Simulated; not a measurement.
# H6Li2Pr2, PBE: a self-consistent calculation at fixed positions

Program: an electronic-structure code (development build), plane waves with its own PAW datasets. The cell is a known structure type with other elements put in, at an estimated volume. It was generated, and needn't be a real material.

## Input

Lengths are in Å, energies in eV and positions fractional. Keys for the starting density, mixing and convergence are left out.

```yaml
crystal:
  lattice:
    - [3.75124826, 0.0, 0.0]
    - [0.0, 3.75124826, 0.0]
    - [0.0, 0.0, 7.50249651]
  atoms:
    - { symbol: H, position: [0.5, 0.0, 0.0] }
    - { symbol: H, position: [0.5, 0.0, 0.5] }
    - { symbol: H, position: [0.0, 0.5, 0.0] }
    - { symbol: H, position: [0.0, 0.5, 0.5] }
    - { symbol: H, position: [0.0, 0.0, 0.25] }
    - { symbol: H, position: [0.0, 0.0, 0.75] }
    - { symbol: Li, position: [0.0, 0.0, 0.0] }
    - { symbol: Li, position: [0.0, 0.0, 0.5] }
    - { symbol: Pr, position: [0.5, 0.5, 0.25] }
    - { symbol: Pr, position: [0.5, 0.5, 0.75] }
kpoints:
  mp_grid: { grid: [5, 5, 3], shift: [0.0, 0.0, 0.5] }
magnetization:
  spin_polarized: true
scf:
  occupations: { method: fermi_dirac }
hamiltonian:
  pseudopotentials: { kind: paw }
  xc: pbe
basis:
  ecutwfc: 420
```

## Result

- Free energy: -14378.5744 eV per cell, -1437.8574 eV per atom (its zero depends on the PAW datasets)
- Energy extrapolated to zero smearing: -14378.4175 eV per cell
- Valence electrons: 38
- k-points at the start of the run: 38 (the crystal's symmetry wasn't imposed)
- Spin: collinear
- Total spin moment of the cell: about 6.0 μB

Electrons near each atom are the smooth valence density's integral over a sphere (radii in Å: H 0.66, Li 1.40, Pr 1.40). The spheres may overlap, only waves up to 11 Å⁻¹ are summed, and the values aren't ionic charges. The spin moments are the program's own, from other spheres that don't overlap.

| Atom | Electrons | Spin moment, μB |
|---|---|---|
| H 1 | 0.65 | -0.01 |
| H 2 | 0.65 | -0.01 |
| H 3 | 0.65 | -0.01 |
| H 4 | 0.65 | -0.01 |
| H 5 | 0.65 | -0.01 |
| H 6 | 0.65 | -0.01 |
| Li 7 | 3.20 | 0.01 |
| Li 8 | 3.20 | 0.01 |
| Pr 9 | 10.47 | 2.41 |
| Pr 10 | 10.47 | 2.41 |

Long-wave Fourier components of the smooth valence density, as its integral over the cell times exp(-iG·r), in electrons:

| h k l | d, Å | Re | Im |
|---|---|---|---|
| 0 1 0 | 3.751 | -8.82 | 0.00 |
| 1 0 0 | 3.751 | -8.82 | 0.00 |
| 0 0 2 | 3.751 | -8.84 | 0.00 |
| 1 1 0 | 2.652 | 11.6 | 0.00 |
| 1 -1 0 | 2.652 | 11.6 | 0.00 |
| 0 1 2 | 2.652 | 11.6 | 0.00 |
| 0 1 -2 | 2.652 | 11.6 | 0.00 |
| 1 0 2 | 2.652 | 11.6 | 0.00 |
| 1 0 -2 | 2.652 | 11.6 | 0.00 |
| 1 1 2 | 2.166 | -6.28 | 0.00 |
| 1 1 -2 | 2.166 | -6.28 | 0.00 |
| 1 -1 2 | 2.166 | -6.28 | 0.00 |
| 1 -1 -2 | 2.166 | -6.28 | 0.00 |
| 0 2 0 | 1.876 | 9.56 | 0.00 |

This state isn't known to be the ground state. An open f shell has many self-consistent states, and a run often ends in a higher one.
